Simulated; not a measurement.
# NbCsO3, r2SCAN: a self-consistent calculation at fixed positions

Program: an electronic-structure code (development build), plane waves with its own PAW datasets. The cell is a known structure type with other elements put in, at an estimated volume. It was generated, and needn't be a real material.

## Input

Lengths are in Å, energies in eV and positions fractional. Keys for the starting density, mixing and convergence are left out.

```yaml
crystal:
  lattice:
    - [-2.9881884, 0.0, 3.00025275]
    - [0.0, -4.16573521, 0.0]
    - [2.9881884, 0.0, 3.00025275]
  atoms:
    - { symbol: Nb, position: [0.0, 0.0, 0.0] }
    - { symbol: Cs, position: [0.517, 0.5, 0.517] }
    - { symbol: O, position: [0.021, 0.5, 0.021] }
    - { symbol: O, position: [0.031, 0.0, 0.539] }
    - { symbol: O, position: [0.539, 0.0, 0.031] }
kpoints:
  mp_grid: { grid: [4, 4, 4], shift: [0.0, 0.0, 0.0] }
magnetization:
  spin_polarized: false
scf:
  occupations: { method: fermi_dirac }
  lower_state_search: "off"
hamiltonian:
  pseudopotentials: { kind: paw }
  xc: r2scan
basis:
  ecutwfc: 500
```

## Result

- Free energy: -11959.9873 eV per cell, -2391.9975 eV per atom (its zero depends on the PAW datasets)
- Energy extrapolated to zero smearing: -11959.9873 eV per cell
- Valence electrons: 40
- k-points at the start of the run: 21
- Spin: not polarised

Electrons near each atom are the smooth valence density's integral over a sphere (radii in Å: Nb 1.40, Cs 1.40, O 0.95). The spheres may overlap, only waves up to 11 Å⁻¹ are summed, and the values aren't ionic charges.

| Atom | Electrons |
|---|---|
| Nb 1 | 11.41 |
| Cs 2 | 6.81 |
| O 3 | 5.70 |
| O 4 | 5.70 |
| O 5 | 5.70 |

Long-wave Fourier components of the smooth valence density, as the integral over the cell of the density times exp(-iG·r), in electrons:

| h k l | d, Å | Re | Im |
|---|---|---|---|
| 0 0 1 | 4.234 | 8.99 | 0.15 |
| 1 0 0 | 4.234 | 8.99 | 0.15 |
| 0 1 0 | 4.166 | 8.88 | 0.00 |
| 1 0 1 | 3.000 | 5.68 | 2.13 |
| 1 0 -1 | 2.988 | 4.98 | 0.00 |
| 0 1 1 | 2.970 | 4.97 | 0.55 |
| 0 1 -1 | 2.970 | 4.97 | -0.55 |
| 1 1 0 | 2.970 | 4.97 | 0.55 |
| 1 -1 0 | 2.970 | 4.97 | 0.55 |
| 1 1 1 | 2.435 | -7.14 | 4.69 |
| 1 -1 1 | 2.435 | -7.14 | 4.69 |
| 1 1 -1 | 2.428 | -8.02 | 0.00 |
| 1 -1 -1 | 2.428 | -8.02 | 0.00 |
| 0 0 2 | 2.117 | 14.1 | -3.87 |

This state isn't known to be the ground state.
